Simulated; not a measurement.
# K2InNaF6, a composed functional: a self-consistent calculation at fixed positions

Program: an electronic-structure code (development build), plane waves with its own PAW datasets. The cell is a known structure type with other elements put in, at an estimated volume. It was generated, and needn't be a real material.

## Input

Lengths are in Å, energies in eV and positions fractional. Keys for the starting density, mixing and convergence are left out.

```yaml
crystal:
  lattice:
    - [0.0, 4.373682, 4.373682]
    - [4.373682, 0.0, 4.373682]
    - [4.373682, 4.373682, 0.0]
  atoms:
    - { symbol: K, position: [0.25, 0.25, 0.25] }
    - { symbol: K, position: [0.75, 0.75, 0.75] }
    - { symbol: In, position: [0.0, 0.0, 0.0] }
    - { symbol: Na, position: [0.5, 0.5, 0.5] }
    - { symbol: F, position: [0.771, 0.229, 0.229] }
    - { symbol: F, position: [0.229, 0.771, 0.229] }
    - { symbol: F, position: [0.229, 0.771, 0.771] }
    - { symbol: F, position: [0.771, 0.229, 0.771] }
    - { symbol: F, position: [0.229, 0.229, 0.771] }
    - { symbol: F, position: [0.771, 0.771, 0.229] }
kpoints:
  mp_grid: { grid: [2, 2, 2], shift: [0, 0, 0] }
magnetization:
  spin_polarized: false
scf:
  occupations: { method: gaussian, width: 0.0735 }
hamiltonian:
  pseudopotentials: { kind: paw }
  xc:
    exchange: hjs_pbesol
    correlation: pbesol
    exx: { coeff: 0.174, omega: 0.225 }
basis:
  ecutwfc: 420
```

## Result

The hybrid ran on the mesh above. Its free energy and density were then corrected to a 4×4×4 mesh, by adding the change that a PBEsol run showed between the two meshes.

- Free energy: -14884.4057 eV per cell, -1488.4406 eV per atom (its zero depends on the PAW datasets)
- Valence electrons: 82
- k-points at the start of the run: 3
- Spin: not polarised

Electrons near each atom are the smooth valence density's integral over a sphere (radii in Å: K 1.40, In 1.40, Na 1.40, F 0.96). The spheres may overlap, only waves up to 11 Å⁻¹ are summed, and the values aren't ionic charges.

| Atom | Electrons |
|---|---|
| K 1 | 7.78 |
| K 2 | 7.78 |
| In 3 | 12.16 |
| Na 4 | 8.30 |
| F 5 | 6.75 |
| F 6 | 6.75 |
| F 7 | 6.75 |
| F 8 | 6.75 |
| F 9 | 6.75 |
| F 10 | 6.75 |

Long-wave Fourier components of the smooth valence density, as its integral over the cell times exp(-iG·r), in electrons:

| h k l | d, Å | Re | Im |
|---|---|---|---|
| 0 1 0 | 5.050 | 7.56 | 0.00 |
| 1 0 0 | 5.050 | 7.56 | 0.00 |
| 0 0 1 | 5.050 | 7.56 | 0.00 |
| 1 1 1 | 5.050 | 7.56 | 0.00 |
| 0 1 1 | 4.374 | 17.2 | 0.00 |
| 1 0 1 | 4.374 | 17.2 | 0.00 |
| 1 1 0 | 4.374 | 17.2 | 0.00 |
| 0 1 -1 | 3.093 | 14.3 | 0.00 |
| 1 0 -1 | 3.093 | 14.3 | 0.00 |
| 1 2 1 | 3.093 | 14.3 | 0.00 |
| 1 -1 0 | 3.093 | 14.3 | 0.00 |
| 2 1 1 | 3.093 | 14.3 | 0.00 |
| 1 1 2 | 3.093 | 14.3 | 0.00 |
| 0 2 1 | 2.637 | -0.84 | 0.00 |

This state isn't known to be the ground state.
